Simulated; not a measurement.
# Ho4Ni4Sn4As, PBE: a self-consistent calculation at fixed positions

Program: an electronic-structure code (development build), plane waves with its own PAW datasets. The cell is a crystal's, with a point defect. It was generated, and needn't be a real material.

## Input

Lengths are in Å, energies in eV and positions fractional. Keys for the starting density, mixing and convergence are left out.

```yaml
crystal:
  lattice:
    - [7.277365, 0.060849, 0.046643]
    - [0.038192, 4.604074, 0.00176]
    - [0.050115, 0.003013, 7.988327]
  atoms:
    - { symbol: Ho, position: [0.045006, 0.227632, 0.196723] }
    - { symbol: Ho, position: [0.500616, 0.733367, 0.70916] }
    - { symbol: Ho, position: [0.529457, 0.281631, 0.296169] }
    - { symbol: Ho, position: [0.970778, 0.72986, 0.819206] }
    - { symbol: Ni, position: [0.790929, 0.293022, 0.587012] }
    - { symbol: Ni, position: [0.708677, 0.761146, 0.083811] }
    - { symbol: Ni, position: [0.314386, 0.24293, 0.911662] }
    - { symbol: Ni, position: [0.194722, 0.798724, 0.402983] }
    - { symbol: Sn, position: [0.175052, 0.241592, 0.581606] }
    - { symbol: Sn, position: [0.297429, 0.715519, 0.078087] }
    - { symbol: Sn, position: [0.679136, 0.208424, 0.917909] }
    - { symbol: Sn, position: [0.826229, 0.759072, 0.424349] }
    - { symbol: As, position: [0.971488, 0.702337, 0.111232] }
kpoints:
  mp_grid: { grid: [3, 4, 3], shift: [0.5, 0.5, 0.0] }
magnetization:
  spin_polarized: false
scf:
  occupations: { method: fermi_dirac }
  lower_state_search: "off"
hamiltonian:
  pseudopotentials: { kind: paw }
  xc: pbe
basis:
  ecutwfc: 420
```

## Result

- Free energy: -97582.4709 eV per cell, -7506.3439 eV per atom (its zero depends on the PAW datasets)
- Energy extrapolated to zero smearing: -97581.1071 eV per cell
- Valence electrons: 227
- k-points at the start of the run: 18
- Spin: not polarised

Electrons near each atom are the smooth valence density's integral over a sphere (radii in Å: Ho 1.40, Ni 1.38, Sn 1.40, As 1.40). The spheres may overlap, only waves up to 11 Å⁻¹ are summed, and the values aren't ionic charges.

| Atom | Electrons |
|---|---|
| Ho 1 | 19.34 |
| Ho 2 | 18.91 |
| Ho 3 | 18.89 |
| Ho 4 | 19.18 |
| Ni 5 | 17.50 |
| Ni 6 | 18.20 |
| Ni 7 | 17.52 |
| Ni 8 | 17.55 |
| Sn 9 | 12.30 |
| Sn 10 | 12.55 |
| Sn 11 | 12.42 |
| Sn 12 | 12.40 |
| As 13 | 15.47 |

Long-wave Fourier components of the smooth valence density, as its integral over the cell times exp(-iG·r), in electrons:

| h k l | d, Å | Re | Im |
|---|---|---|---|
| 0 0 1 | 7.988 | 15.5 | -9.36 |
| 1 0 0 | 7.276 | 14.4 | 4.73 |
| 1 0 1 | 5.413 | -6.34 | -12.3 |
| 1 0 -1 | 5.346 | 3.47 | 11.8 |
| 0 1 0 | 4.604 | -4.55 | 12.0 |
| 0 0 2 | 3.994 | 0.38 | -7.34 |
| 0 1 1 | 3.990 | -2.72 | 8.47 |
| 0 1 -1 | 3.988 | 0.97 | 14.4 |
| 1 1 0 | 3.920 | -5.50 | 9.89 |
| 1 -1 0 | 3.861 | 8.43 | -21.0 |
| 2 0 0 | 3.638 | -5.04 | -5.17 |
| 1 1 1 | 3.529 | -18.8 | 15.1 |
| 1 0 2 | 3.520 | 23.9 | -8.84 |
| 1 1 -1 | 3.509 | -35.3 | 26.5 |

This state isn't known to be the ground state.
